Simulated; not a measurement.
# EuN2, ωPBEh: a self-consistent calculation at fixed positions

Program: an electronic-structure code (development build), plane waves with its own PAW datasets. The cell is a known structure type with other elements put in, at an estimated volume. It was generated, and needn't be a real material.

## Input

Lengths are in Å, energies in eV and positions fractional. Keys for the starting density, mixing and convergence are left out.

```yaml
crystal:
  lattice:
    - [0.0, 2.744348, 2.744348]
    - [2.744348, 0.0, 2.744348]
    - [2.744348, 2.744348, 0.0]
  atoms:
    - { symbol: Eu, position: [0.0, 0.0, 0.0] }
    - { symbol: "N", position: [0.25, 0.25, 0.25] }
    - { symbol: "N", position: [0.75, 0.75, 0.75] }
kpoints:
  mp_grid: { grid: [3, 3, 3], shift: [0, 0, 0] }
magnetization:
  spin_polarized: false
scf:
  occupations: { method: fermi_dirac }
hamiltonian:
  pseudopotentials: { kind: paw }
  xc: wpbeh
basis:
  ecutwfc: 420
```

## Result

The hybrid ran on the mesh above. Its free energy and density were then corrected to a 6×6×6 mesh, by adding the change that a PBE run showed between the two meshes.

- Free energy: -9520.0904 eV per cell, -3173.3635 eV per atom (its zero depends on the PAW datasets)
- Valence electrons: 27
- Spin: not polarised

Electrons near each atom are the smooth valence density's integral over a sphere (radii in Å: Eu 1.40, N 1.02). The spheres may overlap, only waves up to 11 Å⁻¹ are summed, and the values aren't ionic charges.

| Atom | Electrons |
|---|---|
| Eu 1 | 14.86 |
| N 2 | 4.60 |
| N 3 | 4.60 |

Long-wave Fourier components of the smooth valence density, as its integral over the cell times exp(-iG·r), in electrons:

| h k l | d, Å | Re | Im |
|---|---|---|---|
| 0 0 1 | 3.169 | 9.97 | 0.00 |
| 0 1 0 | 3.169 | 9.97 | 0.00 |
| 1 0 0 | 3.169 | 9.97 | 0.00 |
| 1 1 1 | 3.169 | 9.97 | 0.00 |
| 0 1 1 | 2.744 | 2.49 | 0.00 |
| 1 0 1 | 2.744 | 2.49 | 0.00 |
| 1 1 0 | 2.744 | 2.49 | 0.00 |
| 0 1 -1 | 1.940 | 9.20 | 0.00 |
| 1 0 -1 | 1.940 | 9.20 | 0.00 |
| 1 1 2 | 1.940 | 9.20 | 0.00 |
| 1 2 1 | 1.940 | 9.23 | 0.00 |
| 1 -1 0 | 1.940 | 9.23 | 0.00 |
| 2 1 1 | 1.940 | 9.23 | 0.00 |
| 0 1 2 | 1.655 | 3.96 | 0.00 |

A later search on this cell and these settings reached a state 29 meV per atom lower, so the state above isn't the ground state.
